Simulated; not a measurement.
# Ti4I4S4Cu4, PBE: a self-consistent calculation at fixed positions

Program: an electronic-structure code (development build), plane waves with its own PAW datasets. The cell is a known structure type with other elements put in, at an estimated volume. It was generated, and needn't be a real material.

## Input

Lengths are in Å, energies in eV and positions fractional. Keys for the starting density, mixing and convergence are left out.

```yaml
crystal:
  lattice:
    - [10.085154, 0.0, 0.0]
    - [0.0, 9.253692, 0.0]
    - [0.0, 0.0, 4.169502]
  atoms:
    - { symbol: Ti, position: [0.25, 0.22347, 0.5] }
    - { symbol: Ti, position: [0.75, 0.77653, 0.5] }
    - { symbol: I, position: [0.25, 0.9779, 0.0] }
    - { symbol: I, position: [0.75, 0.0221, 0.0] }
    - { symbol: Ti, position: [0.5, 0.5, 0.5] }
    - { symbol: Ti, position: [0.0, 0.5, 0.5] }
    - { symbol: S, position: [0.4852, 0.2428, 0.5] }
    - { symbol: S, position: [0.5148, 0.7572, 0.5] }
    - { symbol: S, position: [0.9852, 0.7572, 0.5] }
    - { symbol: S, position: [0.0148, 0.2428, 0.5] }
    - { symbol: I, position: [0.25, 0.5371, 0.0] }
    - { symbol: I, position: [0.75, 0.4629, 0.0] }
    - { symbol: Cu, position: [0.5758, 0.2064, 0.0] }
    - { symbol: Cu, position: [0.4242, 0.7936, 0.0] }
    - { symbol: Cu, position: [0.0758, 0.7936, 0.0] }
    - { symbol: Cu, position: [0.9242, 0.2064, 0.0] }
kpoints:
  mp_grid: { grid: [2, 2, 4], shift: [0.5, 0.5, 0.0] }
magnetization:
  spin_polarized: false
scf:
  occupations: { method: fermi_dirac, width: 0.0121 }
  lower_state_search: "off"
hamiltonian:
  pseudopotentials: { kind: paw }
  xc: pbe
basis:
  ecutwfc: 420
```

## Result

- Free energy: -70162.7357 eV per cell, -4385.1710 eV per atom (its zero depends on the PAW datasets)
- Energy extrapolated to zero smearing: -70162.7297 eV per cell
- Valence electrons: 216
- k-points at the start of the run: 3
- Spin: not polarised

Electrons near each atom are the smooth valence density's integral over a sphere (radii in Å: Ti 1.40, I 1.40, S 1.32, Cu 1.40). The spheres may overlap, only waves up to 11 Å⁻¹ are summed, and the values aren't ionic charges.

| Atom | Electrons |
|---|---|
| Ti 1 | 10.71 |
| Ti 2 | 10.71 |
| I 3 | 15.20 |
| I 4 | 15.20 |
| Ti 5 | 10.67 |
| Ti 6 | 10.67 |
| S 7 | 5.52 |
| S 8 | 5.52 |
| S 9 | 5.52 |
| S 10 | 5.52 |
| I 11 | 15.03 |
| I 12 | 15.03 |
| Cu 13 | 18.59 |
| Cu 14 | 18.59 |
| Cu 15 | 18.59 |
| Cu 16 | 18.59 |

Long-wave Fourier components of the smooth valence density, as its integral over the cell times exp(-iG·r), in electrons:

| h k l | d, Å | Re | Im |
|---|---|---|---|
| 0 1 0 | 9.254 | 2.79 | 0.00 |
| 1 1 0 | 6.818 | 19.9 | 0.00 |
| 1 -1 0 | 6.818 | -19.9 | 0.00 |
| 2 0 0 | 5.043 | 2.34 | 0.00 |
| 0 2 0 | 4.627 | -24.0 | 0.00 |
| 2 1 0 | 4.428 | -10.7 | 0.00 |
| 2 -1 0 | 4.428 | -10.7 | 0.00 |
| 1 2 0 | 4.205 | 5.29 | 0.00 |
| 1 -2 0 | 4.205 | -5.29 | 0.00 |
| 0 0 1 | 4.170 | 64.3 | 0.00 |
| 0 1 1 | 3.801 | 31.1 | 0.00 |
| 0 1 -1 | 3.801 | 31.1 | 0.00 |
| 1 1 1 | 3.557 | 53.4 | 0.00 |
| 1 1 -1 | 3.557 | 53.4 | 0.00 |

This state isn't known to be the ground state.
